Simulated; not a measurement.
# Hg2CuCl6, PBE +U: a self-consistent calculation at fixed positions

Program: an electronic-structure code (development build), plane waves with its own PAW datasets. The cell is a known structure type with other elements put in, at an estimated volume. It was generated, and needn't be a real material.

## Input

Lengths are in Å, energies in eV and positions fractional. Keys for the starting density, mixing and convergence are left out.

```yaml
crystal:
  lattice:
    - [0.0, 4.83383578, 4.83383578]
    - [4.83383578, 0.0, 4.83383578]
    - [4.83383578, 4.83383578, 0.0]
  atoms:
    - { symbol: Hg, position: [0.25, 0.25, 0.25] }
    - { symbol: Hg, position: [0.75, 0.75, 0.75] }
    - { symbol: Cu, position: [0.0, 0.0, 0.0] }
    - { symbol: Cl, position: [0.76, 0.24, 0.24] }
    - { symbol: Cl, position: [0.24, 0.76, 0.24] }
    - { symbol: Cl, position: [0.24, 0.76, 0.76] }
    - { symbol: Cl, position: [0.76, 0.24, 0.76] }
    - { symbol: Cl, position: [0.24, 0.24, 0.76] }
    - { symbol: Cl, position: [0.76, 0.76, 0.24] }
kpoints:
  mp_grid: { grid: [3, 3, 3], shift: [0.0, 0.0, 0.0] }
magnetization:
  spin_polarized: true
scf:
  occupations: { method: gaussian, width: 0.0181 }
hamiltonian:
  pseudopotentials: { kind: paw }
  xc: pbe
  hubbard:
    projectors: all-electron-ortho-atomic
    sites: [{ species: Cu, l: d, u_eff: 5.73 }]
basis:
  ecutwfc: 420
```

## Result

- Free energy: -40728.6689 eV per cell, -4525.4077 eV per atom (its zero depends on the PAW datasets)
- Energy extrapolated to zero smearing: -40728.6684 eV per cell
- Valence electrons: 101
- k-points at the start of the run: 4
- Spin: collinear
- Total spin moment of the cell: about 2.2 μB

Electrons near each atom are the smooth valence density's integral over a sphere (radii in Å: Hg 1.40, Cu 1.40, Cl 1.28). The spheres may overlap, only waves up to 11 Å⁻¹ are summed, and the values aren't ionic charges. The spin moments are the program's own, from other spheres that don't overlap.

| Atom | Electrons | Spin moment, μB |
|---|---|---|
| Hg 1 | 18.18 | 0.05 |
| Hg 2 | 18.18 | 0.05 |
| Cu 3 | 18.75 | 0.62 |
| Cl 4 | 6.10 | 0.19 |
| Cl 5 | 6.10 | 0.19 |
| Cl 6 | 6.10 | 0.19 |
| Cl 7 | 6.10 | 0.19 |
| Cl 8 | 6.10 | 0.19 |
| Cl 9 | 6.10 | 0.19 |

Eigenvalues of the Hubbard occupation matrices (spin up; spin down):

- Cu 3 3d: 1.00 1.00 1.00 1.00 1.00; 0.73 0.73 0.99 0.99 0.99

Long-wave Fourier components of the smooth valence density, as its integral over the cell times exp(-iG·r), in electrons:

| h k l | d, Å | Re | Im |
|---|---|---|---|
| 0 0 1 | 5.582 | 19.4 | 0.00 |
| 0 1 0 | 5.582 | 19.4 | 0.00 |
| 1 0 0 | 5.582 | 19.4 | 0.00 |
| 1 1 1 | 5.582 | 19.4 | 0.00 |
| 0 1 1 | 4.834 | -4.95 | 0.00 |
| 1 0 1 | 4.834 | -4.95 | 0.00 |
| 1 1 0 | 4.834 | -4.95 | 0.00 |
| 0 1 -1 | 3.418 | 34.4 | 0.00 |
| 1 0 -1 | 3.418 | 34.4 | 0.00 |
| 1 1 2 | 3.418 | 34.4 | 0.00 |
| 1 -1 0 | 3.418 | 34.4 | 0.00 |
| 1 2 1 | 3.418 | 34.4 | 0.00 |
| 2 1 1 | 3.418 | 34.4 | 0.00 |
| 0 1 2 | 2.915 | 13.8 | 0.00 |

This state isn't known to be the ground state.
